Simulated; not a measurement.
# Zr2H2Br2, HSE06: a self-consistent calculation at fixed positions

Program: an electronic-structure code (development build), plane waves with its own PAW datasets. The cell is a known structure type with other elements put in, then strained and with its atoms displaced. It was generated, and needn't be a real material.

## Input

Lengths are in Å, energies in eV and positions fractional. Keys for the starting density, mixing and convergence are left out.

```yaml
crystal:
  lattice:
    - [4.151901, 0.007443, -0.016558]
    - [0.007443, 4.090386, 0.012241]
    - [-0.027053, 0.02, 6.765814]
  atoms:
    - { symbol: Zr, position: [0.996539, 0.491653, 0.225078] }
    - { symbol: Zr, position: [0.510473, 0.025141, 0.767027] }
    - { symbol: H, position: [0.984474, 0.994732, 0.985061] }
    - { symbol: H, position: [0.519395, 0.439366, 0.997355] }
    - { symbol: Br, position: [0.005711, 0.49779, 0.64059] }
    - { symbol: Br, position: [0.463695, 0.045134, 0.353212] }
kpoints:
  mp_grid: { grid: [3, 3, 2], shift: [0, 0, 0] }
magnetization:
  spin_polarized: false
scf:
  occupations: { method: fermi_dirac, width: 0.0225 }
hamiltonian:
  pseudopotentials: { kind: paw }
  xc: hse06
basis:
  ecutwfc: 420
```

## Result

The hybrid ran on the mesh above. Its free energy and density were then corrected to a 4×5×3 mesh, by adding the change that a PBE run showed between the two meshes.

- Free energy: -13973.4857 eV per cell, -2328.9143 eV per atom (its zero depends on the PAW datasets)
- Valence electrons: 40
- k-points at the start of the run: 10
- Spin: not polarised

Electrons near each atom are the smooth valence density's integral over a sphere (radii in Å: Zr 1.40, H 0.66, Br 1.40). The spheres may overlap, only waves up to 11 Å⁻¹ are summed, and the values aren't ionic charges.

| Atom | Electrons |
|---|---|
| Zr 1 | 9.75 |
| Zr 2 | 9.75 |
| H 3 | 0.56 |
| H 4 | 0.57 |
| Br 5 | 6.16 |
| Br 6 | 6.17 |

Long-wave Fourier components of the smooth valence density, as its integral over the cell times exp(-iG·r), in electrons:

| h k l | d, Å | Re | Im |
|---|---|---|---|
| 0 0 1 | 6.766 | -2.61 | 0.03 |
| 1 0 0 | 4.152 | 0.11 | -0.27 |
| 0 1 0 | 4.090 | -0.20 | -3.27 |
| 1 0 -1 | 3.551 | 1.07 | 8.87 |
| 1 0 1 | 3.526 | -0.74 | -7.14 |
| 0 1 1 | 3.510 | -0.12 | 8.19 |
| 0 1 -1 | 3.491 | -0.04 | -7.75 |
| 0 0 2 | 3.383 | -12.7 | -0.50 |
| 1 1 0 | 2.919 | -15.1 | 1.36 |
| 1 -1 0 | 2.909 | -14.9 | -1.82 |
| 1 -1 -1 | 2.682 | 2.78 | 0.43 |
| 1 1 -1 | 2.682 | 4.25 | -0.02 |
| 1 1 1 | 2.679 | 1.29 | 0.40 |
| 1 -1 1 | 2.663 | 2.21 | 0.17 |

This state isn't known to be the ground state.
